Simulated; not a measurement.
# Bi8Rh4, LDA +U: a self-consistent calculation at fixed positions

Program: an electronic-structure code (development build), plane waves with its own PAW datasets. The cell matches entry 2101560 of the Crystallography Open Database, at 0.974 times its volume per atom.

## Input

Lengths are in Å, energies in eV and positions fractional. Keys for the starting density, mixing and convergence are left out.

```yaml
crystal:
  lattice:
    - [6.68489771, 0.0, 0.0]
    - [-1.89646672, 6.70644047, 0.0]
    - [-1.30440269, -2.22381157, 6.51449874]
  atoms:
    - { symbol: Bi, position: [0.24723, 0.68827, 0.00784] }
    - { symbol: Bi, position: [0.75277, 0.31173, 0.99216] }
    - { symbol: Bi, position: [0.23212, 0.16575, 0.95263] }
    - { symbol: Bi, position: [0.76788, 0.83425, 0.04737] }
    - { symbol: Bi, position: [0.27644, 0.06318, 0.48397] }
    - { symbol: Bi, position: [0.72356, 0.93682, 0.51603] }
    - { symbol: Bi, position: [0.25658, 0.54572, 0.46177] }
    - { symbol: Bi, position: [0.74342, 0.45428, 0.53823] }
    - { symbol: Rh, position: [0.45646, 0.90388, 0.78148] }
    - { symbol: Rh, position: [0.54354, 0.09612, 0.21852] }
    - { symbol: Rh, position: [0.45738, 0.46189, 0.78452] }
    - { symbol: Rh, position: [0.54262, 0.53811, 0.21548] }
kpoints:
  mp_grid: { grid: [3, 3, 3], shift: [0.0, 0.5, 0.5] }
magnetization:
  spin_polarized: false
scf:
  occupations: { method: fermi_dirac }
  lower_state_search: "off"
hamiltonian:
  pseudopotentials: { kind: paw }
  xc: lda
  hubbard:
    projectors: all-electron-ortho-atomic
    sites: [{ species: Rh, l: d, u: 3.33, j: 0.67 }]
basis:
  ecutwfc: 420
```

## Result

- Free energy: -121797.5613 eV per cell, -10149.7968 eV per atom (its zero depends on the PAW datasets)
- Energy extrapolated to zero smearing: -121797.5082 eV per cell
- Valence electrons: 188
- k-points at the start of the run: 14
- Spin: not polarised

Electrons near each atom are the smooth valence density's integral over a sphere (radii in Å: Bi 1.40, Rh 1.40). The spheres may overlap, only waves up to 11 Å⁻¹ are summed, and the values aren't ionic charges.

| Atom | Electrons |
|---|---|
| Bi 1 | 12.89 |
| Bi 2 | 12.89 |
| Bi 3 | 12.89 |
| Bi 4 | 12.89 |
| Bi 5 | 12.86 |
| Bi 6 | 12.86 |
| Bi 7 | 12.90 |
| Bi 8 | 12.90 |
| Rh 9 | 16.48 |
| Rh 10 | 16.48 |
| Rh 11 | 16.49 |
| Rh 12 | 16.49 |

Eigenvalues of the Hubbard occupation matrices (for one spin):

- Rh 9 4d: 0.80 0.82 0.87 0.88 0.93
- Rh 10 4d: 0.80 0.82 0.87 0.88 0.93
- Rh 11 4d: 0.80 0.82 0.86 0.89 0.93
- Rh 12 4d: 0.80 0.82 0.86 0.89 0.93

Long-wave Fourier components of the smooth valence density, as its integral over the cell times exp(-iG·r), in electrons:

| h k l | d, Å | Re | Im |
|---|---|---|---|
| 0 0 1 | 6.514 | 12.3 | 0.00 |
| 0 1 0 | 6.347 | -2.26 | 0.00 |
| 1 0 0 | 6.185 | -60.5 | 0.00 |
| 0 1 -1 | 5.525 | 3.19 | 0.00 |
| 1 -1 0 | 5.437 | 0.79 | 0.00 |
| 1 0 -1 | 5.265 | -16.8 | 0.00 |
| 1 -1 1 | 4.249 | -3.85 | 0.00 |
| 1 -1 -1 | 4.103 | 3.36 | 0.00 |
| 1 1 -1 | 4.003 | -5.00 | 0.00 |
| 1 0 1 | 3.974 | 8.09 | 0.00 |
| 0 1 1 | 3.952 | -0.69 | 0.00 |
| 1 1 0 | 3.832 | 4.18 | 0.00 |
| 0 1 -2 | 3.374 | -1.90 | 0.00 |
| 1 -2 0 | 3.312 | 8.46 | 0.00 |

This state isn't known to be the ground state.
